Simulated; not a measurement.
# Bi4S4Cl4Cu4, BLYP: a self-consistent calculation at fixed positions

Program: an electronic-structure code (development build), plane waves with its own PAW datasets. The cell is a known structure type with other elements put in, at an estimated volume. It was generated, and needn't be a real material.

## Input

Lengths are in Å, energies in eV and positions fractional. Keys for the starting density, mixing and convergence are left out.

```yaml
crystal:
  lattice:
    - [10.14620681, 0.0, 0.0]
    - [0.0, 9.08756138, 0.0]
    - [0.0, 0.0, 4.21118404]
  atoms:
    - { symbol: Bi, position: [0.25, 0.7172, 0.5] }
    - { symbol: Bi, position: [0.75, 0.2828, 0.5] }
    - { symbol: S, position: [0.0072, 0.7238, 0.5] }
    - { symbol: S, position: [0.9928, 0.2762, 0.5] }
    - { symbol: S, position: [0.5072, 0.2762, 0.5] }
    - { symbol: S, position: [0.4928, 0.7238, 0.5] }
    - { symbol: Bi, position: [0.5, 0.5, 0.5] }
    - { symbol: Bi, position: [0.0, 0.5, 0.5] }
    - { symbol: Cl, position: [0.25, 0.0495, 0.0] }
    - { symbol: Cl, position: [0.75, 0.9505, 0.0] }
    - { symbol: Cl, position: [0.25, 0.4743, 0.0] }
    - { symbol: Cl, position: [0.75, 0.5257, 0.0] }
    - { symbol: Cu, position: [0.0825, 0.3032, 0.0] }
    - { symbol: Cu, position: [0.9175, 0.6968, 0.0] }
    - { symbol: Cu, position: [0.5825, 0.6968, 0.0] }
    - { symbol: Cu, position: [0.4175, 0.3032, 0.0] }
kpoints:
  mp_grid: { grid: [2, 2, 4], shift: [0.5, 0.0, 0.0] }
magnetization:
  spin_polarized: false
scf:
  occupations: { method: fermi_dirac }
  lower_state_search: "off"
hamiltonian:
  pseudopotentials: { kind: paw }
  xc: blyp
basis:
  ecutwfc: 420
```

## Result

- Free energy: -84184.5277 eV per cell, -5261.5330 eV per atom (its zero depends on the PAW datasets)
- Energy extrapolated to zero smearing: -84184.3510 eV per cell
- Valence electrons: 188
- k-points at the start of the run: 6
- Spin: not polarised

Electrons near each atom are the smooth valence density's integral over a sphere (radii in Å: Bi 1.40, S 1.32, Cl 1.28, Cu 1.40). The spheres may overlap, only waves up to 11 Å⁻¹ are summed, and the values aren't ionic charges.

| Atom | Electrons |
|---|---|
| Bi 1 | 12.92 |
| Bi 2 | 12.92 |
| S 3 | 5.97 |
| S 4 | 5.97 |
| S 5 | 5.97 |
| S 6 | 5.97 |
| Bi 7 | 13.72 |
| Bi 8 | 13.72 |
| Cl 9 | 6.10 |
| Cl 10 | 6.10 |
| Cl 11 | 6.33 |
| Cl 12 | 6.33 |
| Cu 13 | 18.55 |
| Cu 14 | 18.55 |
| Cu 15 | 18.55 |
| Cu 16 | 18.55 |

Long-wave Fourier components of the smooth valence density, as its integral over the cell times exp(-iG·r), in electrons:

| h k l | d, Å | Re | Im |
|---|---|---|---|
| 0 1 0 | 9.088 | -60.7 | 0.00 |
| 1 1 0 | 6.769 | -13.1 | 0.00 |
| 1 -1 0 | 6.769 | 13.1 | 0.00 |
| 2 0 0 | 5.073 | 30.1 | 0.00 |
| 0 2 0 | 4.544 | -47.5 | 0.00 |
| 2 1 0 | 4.430 | -30.8 | 0.00 |
| 2 -1 0 | 4.430 | -30.8 | 0.00 |
| 0 0 1 | 4.211 | 27.8 | 0.00 |
| 1 2 0 | 4.147 | 8.65 | 0.00 |
| 1 -2 0 | 4.147 | -8.65 | 0.00 |
| 0 1 1 | 3.821 | 4.91 | 0.00 |
| 0 1 -1 | 3.821 | 4.91 | 0.00 |
| 1 1 1 | 3.576 | -51.9 | 0.00 |
| 1 1 -1 | 3.576 | -51.9 | 0.00 |

This state isn't known to be the ground state.
